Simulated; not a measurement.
# Cl6HfTe4, r2SCAN: a self-consistent calculation at fixed positions

Program: an electronic-structure code (development build), plane waves with its own PAW datasets. The cell is strained, with displaced atoms. It was generated, and needn't be a real material.

## Input

Lengths are in Å, energies in eV and positions fractional. Keys for the starting density, mixing and convergence are left out.

```yaml
crystal:
  lattice:
    - [7.000606, 0.11146, -0.069791]
    - [0.759108, 6.739421, -0.179367]
    - [1.966706, 1.834015, 7.354207]
  atoms:
    - { symbol: Cl, position: [0.131746, 0.645873, 0.110608] }
    - { symbol: Cl, position: [0.885326, 0.347313, 0.883681] }
    - { symbol: Hf, position: [0.998189, 0.008841, 9.2e-05] }
    - { symbol: Cl, position: [0.224976, 0.019021, 0.699388] }
    - { symbol: Cl, position: [0.790457, 0.975431, 0.30892] }
    - { symbol: Cl, position: [0.279618, 0.127882, 0.082912] }
    - { symbol: Cl, position: [0.735435, 0.880517, 0.910232] }
    - { symbol: Te, position: [0.506185, 0.416544, 0.28795] }
    - { symbol: Te, position: [0.498593, 0.590919, 0.717153] }
    - { symbol: Te, position: [0.277015, 0.683401, 0.454207] }
    - { symbol: Te, position: [0.711343, 0.321354, 0.548306] }
kpoints:
  mp_grid: { grid: [3, 3, 3], shift: [0.5, 0.0, 0.0] }
magnetization:
  spin_polarized: false
scf:
  occupations: { method: fermi_dirac }
  lower_state_search: "off"
hamiltonian:
  pseudopotentials: { kind: paw }
  xc: r2scan
basis:
  ecutwfc: 500
```

## Result

- Free energy: -50225.7755 eV per cell, -4565.9796 eV per atom (its zero depends on the PAW datasets)
- Energy extrapolated to zero smearing: -50225.7742 eV per cell
- Valence electrons: 132
- k-points at the start of the run: 14
- Spin: not polarised

Electrons near each atom are the smooth valence density's integral over a sphere (radii in Å: Cl 1.28, Hf 1.40, Te 1.40). The spheres may overlap, only waves up to 11 Å⁻¹ are summed, and the values aren't ionic charges.

| Atom | Electrons |
|---|---|
| Cl 1 | 6.22 |
| Cl 2 | 6.28 |
| Hf 3 | 23.87 |
| Cl 4 | 6.25 |
| Cl 5 | 6.25 |
| Cl 6 | 6.23 |
| Cl 7 | 6.25 |
| Te 8 | 14.02 |
| Te 9 | 13.99 |
| Te 10 | 13.97 |
| Te 11 | 14.03 |

Long-wave Fourier components of the smooth valence density, as its integral over the cell times exp(-iG·r), in electrons:

| h k l | d, Å | Re | Im |
|---|---|---|---|
| 0 0 1 | 7.417 | 6.23 | 0.80 |
| 1 0 0 | 6.769 | -0.74 | -0.09 |
| 0 1 0 | 6.575 | 1.50 | -0.73 |
| 1 0 1 | 5.670 | 30.2 | -0.65 |
| 0 1 1 | 5.540 | 33.1 | -1.26 |
| 1 1 0 | 4.902 | 61.4 | -0.69 |
| 1 1 1 | 4.870 | 14.3 | -1.73 |
| 1 -1 0 | 4.550 | 21.6 | 0.99 |
| 1 0 -1 | 4.522 | 41.7 | -0.04 |
| 0 1 -1 | 4.471 | 36.3 | -2.03 |
| 1 -1 1 | 3.884 | 24.8 | 2.17 |
| 1 -1 -1 | 3.873 | 33.9 | 2.84 |
| 0 0 2 | 3.708 | 16.4 | 0.90 |
| 1 0 2 | 3.610 | 26.0 | 0.28 |

This state isn't known to be the ground state.
